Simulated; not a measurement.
# K3Sn, LDA with spin-orbit coupling: a self-consistent calculation at fixed positions

Program: an electronic-structure code (development build), plane waves with its own PAW datasets. The cell is a known structure type with other elements put in, at an estimated volume. It was generated, and needn't be a real material.

## Input

Lengths are in Å, energies in eV and positions fractional. Keys for the starting density, mixing and convergence are left out.

```yaml
crystal:
  lattice:
    - [0.0, 4.194541, 4.194541]
    - [4.194541, 0.0, 4.194541]
    - [4.194541, 4.194541, 0.0]
  atoms:
    - { symbol: K, position: [0.5, 0.5, 0.5] }
    - { symbol: K, position: [0.75, 0.75, 0.75] }
    - { symbol: Sn, position: [0.0, 0.0, 0.0] }
    - { symbol: K, position: [0.25, 0.25, 0.25] }
kpoints:
  mp_grid: { grid: [4, 4, 4], shift: [0.0, 0.0, 0.0] }
magnetization:
  noncollinear: true
  spin_orbit: true
scf:
  occupations: { method: fermi_dirac }
hamiltonian:
  pseudopotentials: { kind: paw_fr }
  xc: lda
basis:
  ecutwfc: 420
```

## Result

- Free energy: -10370.8443 eV per cell, -2592.7111 eV per atom (its zero depends on the PAW datasets)
- Energy extrapolated to zero smearing: -10370.7665 eV per cell
- Valence electrons: 41
- k-points at the start of the run: 8
- Spin: spinor wavefunctions, with every site's spin moment under 0.01 μB

Electrons near each atom are the smooth valence density's integral over a sphere (radii in Å: K 1.40, Sn 1.40). The spheres may overlap, only waves up to 11 Å⁻¹ are summed, and the values aren't ionic charges.

| Atom | Electrons |
|---|---|
| K 1 | 7.83 |
| K 2 | 7.86 |
| Sn 3 | 12.21 |
| K 4 | 7.86 |

Long-wave Fourier components of the smooth valence density, as its integral over the cell times exp(-iG·r), in electrons:

| h k l | d, Å | Re | Im |
|---|---|---|---|
| 0 0 1 | 4.843 | 4.45 | 0.00 |
| 0 1 0 | 4.843 | 4.45 | 0.00 |
| 1 0 0 | 4.843 | 4.45 | 0.00 |
| 1 1 1 | 4.843 | 4.45 | 0.00 |
| 0 1 1 | 4.194 | 4.00 | 0.00 |
| 1 0 1 | 4.194 | 4.00 | 0.00 |
| 1 1 0 | 4.194 | 4.00 | 0.00 |
| 0 1 -1 | 2.966 | 22.9 | 0.00 |
| 1 0 -1 | 2.966 | 22.9 | 0.00 |
| 1 1 2 | 2.966 | 22.9 | 0.00 |
| 1 2 1 | 2.966 | 22.9 | 0.00 |
| 1 -1 0 | 2.966 | 22.9 | 0.00 |
| 2 1 1 | 2.966 | 22.9 | 0.00 |
| 0 1 2 | 2.529 | 2.58 | 0.00 |

This state isn't known to be the ground state.
